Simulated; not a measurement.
# Li2GeTeO6, PBE: a self-consistent calculation at fixed positions

Program: an electronic-structure code (development build), plane waves with its own PAW datasets. The cell is strained, with displaced atoms. It was generated, and needn't be a real material.

## Input

Lengths are in Å, energies in eV and positions fractional. Keys for the starting density, mixing and convergence are left out.

```yaml
crystal:
  lattice:
    - [2.570908, 4.363005, -0.09471]
    - [-2.464525, 4.301585, -0.082672]
    - [-0.046974, -2.986147, 4.712568]
  atoms:
    - { symbol: Li, position: [0.272087, 0.316005, 0.896441] }
    - { symbol: Li, position: [0.047871, 0.033475, 0.092247] }
    - { symbol: Ge, position: [0.531051, 0.500986, 0.54072] }
    - { symbol: Te, position: [0.844004, 0.7975, 0.504288] }
    - { symbol: O, position: [0.900304, 0.576076, 0.720695] }
    - { symbol: O, position: [0.232069, 0.861827, 0.725169] }
    - { symbol: O, position: [0.585295, 0.237032, 0.679621] }
    - { symbol: O, position: [0.095388, 0.434749, 0.273402] }
    - { symbol: O, position: [0.734212, 0.104783, 0.312094] }
    - { symbol: O, position: [0.462563, 0.712949, 0.271405] }
kpoints:
  mp_grid: { grid: [4, 5, 4], shift: [0.0, 0.5, 0.5] }
magnetization:
  spin_polarized: false
scf:
  occupations: { method: fermi_dirac }
  lower_state_search: "off"
hamiltonian:
  pseudopotentials: { kind: paw }
  xc: pbe
basis:
  ecutwfc: 420
```

## Result

- Free energy: -15087.1941 eV per cell, -1508.7194 eV per atom (its zero depends on the PAW datasets)
- Energy extrapolated to zero smearing: -15087.1941 eV per cell
- Valence electrons: 72
- k-points at the start of the run: 40
- Spin: not polarised

Electrons near each atom are the smooth valence density's integral over a sphere (radii in Å: Li 1.40, Ge 1.40, Te 1.40, O 0.95). The spheres may overlap, only waves up to 11 Å⁻¹ are summed, and the values aren't ionic charges.

| Atom | Electrons |
|---|---|
| Li 1 | 3.38 |
| Li 2 | 3.36 |
| Ge 3 | 15.10 |
| Te 4 | 15.77 |
| O 5 | 5.93 |
| O 6 | 5.85 |
| O 7 | 5.93 |
| O 8 | 5.79 |
| O 9 | 5.80 |
| O 10 | 5.79 |

Long-wave Fourier components of the smooth valence density, as its integral over the cell times exp(-iG·r), in electrons:

| h k l | d, Å | Re | Im |
|---|---|---|---|
| 0 0 1 | 4.650 | -27.1 | 2.99 |
| 1 1 -1 | 4.183 | -3.34 | -11.2 |
| 1 0 0 | 4.166 | -3.61 | 10.4 |
| 0 1 0 | 4.095 | -9.00 | 9.27 |
| 1 0 -1 | 3.763 | 6.13 | -13.3 |
| 0 1 -1 | 3.693 | 8.31 | -7.09 |
| 1 1 0 | 3.612 | 5.01 | 7.80 |
| 1 1 -2 | 2.772 | 4.50 | 12.7 |
| 1 0 1 | 2.701 | 6.57 | -13.9 |
| 0 1 1 | 2.688 | 5.88 | -10.5 |
| 2 1 -1 | 2.530 | 8.29 | -0.78 |
| 1 -1 0 | 2.517 | 7.58 | -3.10 |
| 1 2 -1 | 2.478 | 7.60 | 2.31 |
| 1 0 -2 | 2.383 | -4.50 | 4.45 |

This state isn't known to be the ground state.
